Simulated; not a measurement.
# Zn4O4W4F4, r2SCAN: a self-consistent calculation at fixed positions

Program: an electronic-structure code (development build), plane waves with its own PAW datasets. The cell is disordered. It was generated, and needn't be a real material.

## Input

Lengths are in Å, energies in eV and positions fractional. Keys for the starting density, mixing and convergence are left out.

```yaml
crystal:
  lattice:
    - [5.124543, -0.02556, 0.027624]
    - [0.576304, 5.756203, 0.715036]
    - [-0.647904, 0.090161, 6.549311]
  atoms:
    - { symbol: Zn, position: [0.976946, 0.966234, 0.279176] }
    - { symbol: Zn, position: [0.229241, 0.596846, 0.235398] }
    - { symbol: Zn, position: [0.784243, 0.416984, 0.125733] }
    - { symbol: Zn, position: [0.06046, 0.225915, 0.912012] }
    - { symbol: O, position: [0.863453, 0.632587, 0.346926] }
    - { symbol: O, position: [0.58421, 0.719598, 0.182308] }
    - { symbol: O, position: [0.780841, 0.297732, 0.657362] }
    - { symbol: O, position: [0.904643, 0.262387, 0.427015] }
    - { symbol: W, position: [0.155975, 0.592792, 0.64435] }
    - { symbol: W, position: [0.453629, 0.101004, 0.211153] }
    - { symbol: W, position: [0.822335, 0.834436, 0.909589] }
    - { symbol: W, position: [0.382347, 0.107302, 0.640639] }
    - { symbol: F, position: [0.965466, 0.999216, 0.582529] }
    - { symbol: F, position: [0.630033, 0.211503, 0.914402] }
    - { symbol: F, position: [0.578977, 0.546456, 0.562852] }
    - { symbol: F, position: [0.264669, 0.830967, 0.883429] }
kpoints:
  mp_grid: { grid: [4, 3, 3], shift: [0.5, 0.5, 0.0] }
magnetization:
  spin_polarized: false
scf:
  occupations: { method: fermi_dirac, width: 0.049 }
  lower_state_search: "off"
hamiltonian:
  pseudopotentials: { kind: paw }
  xc: r2scan
basis:
  ecutwfc: 500
```

## Result

- Free energy: -60373.6225 eV per cell, -3773.3514 eV per atom (its zero depends on the PAW datasets)
- Energy extrapolated to zero smearing: -60373.5794 eV per cell
- Valence electrons: 156
- k-points at the start of the run: 18
- Spin: not polarised

Electrons near each atom are the smooth valence density's integral over a sphere (radii in Å: Zn 1.40, O 0.95, W 1.40, F 0.96). The spheres may overlap, only waves up to 11 Å⁻¹ are summed, and the values aren't ionic charges.

| Atom | Electrons |
|---|---|
| Zn 1 | 11.78 |
| Zn 2 | 11.40 |
| Zn 3 | 11.78 |
| Zn 4 | 11.69 |
| O 5 | 5.64 |
| O 6 | 5.65 |
| O 7 | 5.53 |
| O 8 | 5.55 |
| W 9 | 12.01 |
| W 10 | 12.22 |
| W 11 | 12.20 |
| W 12 | 12.11 |
| F 13 | 6.81 |
| F 14 | 6.79 |
| F 15 | 6.69 |
| F 16 | 6.74 |

Long-wave Fourier components of the smooth valence density, as its integral over the cell times exp(-iG·r), in electrons:

| h k l | d, Å | Re | Im |
|---|---|---|---|
| 0 0 1 | 6.492 | 3.69 | -4.22 |
| 0 1 0 | 5.749 | 6.54 | -5.36 |
| 1 0 0 | 5.073 | 15.8 | 5.52 |
| 0 1 1 | 4.628 | 13.4 | 5.07 |
| 1 0 -1 | 4.221 | -8.73 | 6.16 |
| 0 1 -1 | 4.040 | -2.54 | -6.89 |
| 1 1 0 | 4.025 | 8.78 | 0.33 |
| 1 0 1 | 3.806 | 4.76 | 7.36 |
| 1 -1 0 | 3.615 | -7.19 | -7.35 |
| 1 1 1 | 3.437 | -7.15 | -4.39 |
| 1 1 -1 | 3.405 | -5.04 | -3.84 |
| 1 -1 -1 | 3.400 | -1.63 | 2.52 |
| 0 0 2 | 3.246 | -13.6 | -9.19 |
| 0 1 2 | 3.007 | -5.61 | 5.65 |

This state isn't known to be the ground state.
